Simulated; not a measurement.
# Pd5I2Al, PBE: a self-consistent calculation at fixed positions

Program: an electronic-structure code (development build), plane waves with its own PAW datasets. The cell is strained, with displaced atoms. It was generated, and needn't be a real material.

## Input

Lengths are in Å, energies in eV and positions fractional. Keys for the starting density, mixing and convergence are left out.

```yaml
crystal:
  lattice:
    - [-0.05281, 4.10399, 0.052603]
    - [4.117439, -0.05281, -0.038383]
    - [2.124953, 1.898632, -9.793847]
  atoms:
    - { symbol: Pd, position: [0.008253, 0.999756, 0.013118] }
    - { symbol: I, position: [0.17851, 0.199091, 0.617578] }
    - { symbol: I, position: [0.829446, 0.848907, 0.378998] }
    - { symbol: Pd, position: [0.587443, 0.119039, 0.835688] }
    - { symbol: Pd, position: [0.131307, 0.601989, 0.809715] }
    - { symbol: Pd, position: [0.434263, 0.880593, 0.187147] }
    - { symbol: Pd, position: [0.904923, 0.387318, 0.191706] }
    - { symbol: Al, position: [0.562929, 0.458925, 0.993975] }
kpoints:
  mp_grid: { grid: [5, 5, 2], shift: [0.5, 0.5, 0.5] }
magnetization:
  spin_polarized: false
scf:
  occupations: { method: fermi_dirac }
  lower_state_search: "off"
hamiltonian:
  pseudopotentials: { kind: paw }
  xc: pbe
basis:
  ecutwfc: 420
```

## Result

- Free energy: -50430.2433 eV per cell, -6303.7804 eV per atom (its zero depends on the PAW datasets)
- Energy extrapolated to zero smearing: -50430.1693 eV per cell
- Valence electrons: 127
- k-points at the start of the run: 25
- Spin: not polarised

Electrons near each atom are the smooth valence density's integral over a sphere (radii in Å: Pd 1.40, I 1.40, Al 1.40). The spheres may overlap, only waves up to 11 Å⁻¹ are summed, and the values aren't ionic charges.

| Atom | Electrons |
|---|---|
| Pd 1 | 17.39 |
| I 2 | 15.05 |
| I 3 | 15.11 |
| Pd 4 | 17.34 |
| Pd 5 | 17.25 |
| Pd 6 | 17.30 |
| Pd 7 | 17.34 |
| Al 8 | 2.22 |

Long-wave Fourier components of the smooth valence density, as its integral over the cell times exp(-iG·r), in electrons:

| h k l | d, Å | Re | Im |
|---|---|---|---|
| 0 0 1 | 9.797 | 24.2 | -2.73 |
| 0 0 2 | 4.899 | -21.6 | 0.44 |
| 0 1 1 | 4.043 | 21.6 | -5.03 |
| 1 0 0 | 4.036 | 20.5 | -1.25 |
| 0 1 0 | 4.013 | 22.5 | -2.74 |
| 1 0 1 | 3.995 | 21.4 | -1.26 |
| 1 0 -1 | 3.514 | -17.4 | 2.47 |
| 0 1 2 | 3.511 | -0.35 | -0.25 |
| 0 1 -1 | 3.454 | -8.20 | 4.06 |
| 1 0 2 | 3.435 | -6.41 | -2.90 |
| 0 0 3 | 3.266 | -19.9 | 3.09 |
| 1 -1 0 | 2.943 | -13.3 | 6.46 |
| 1 0 -2 | 2.870 | 26.4 | 4.51 |
| 1 1 1 | 2.869 | -13.8 | 0.33 |

This state isn't known to be the ground state.
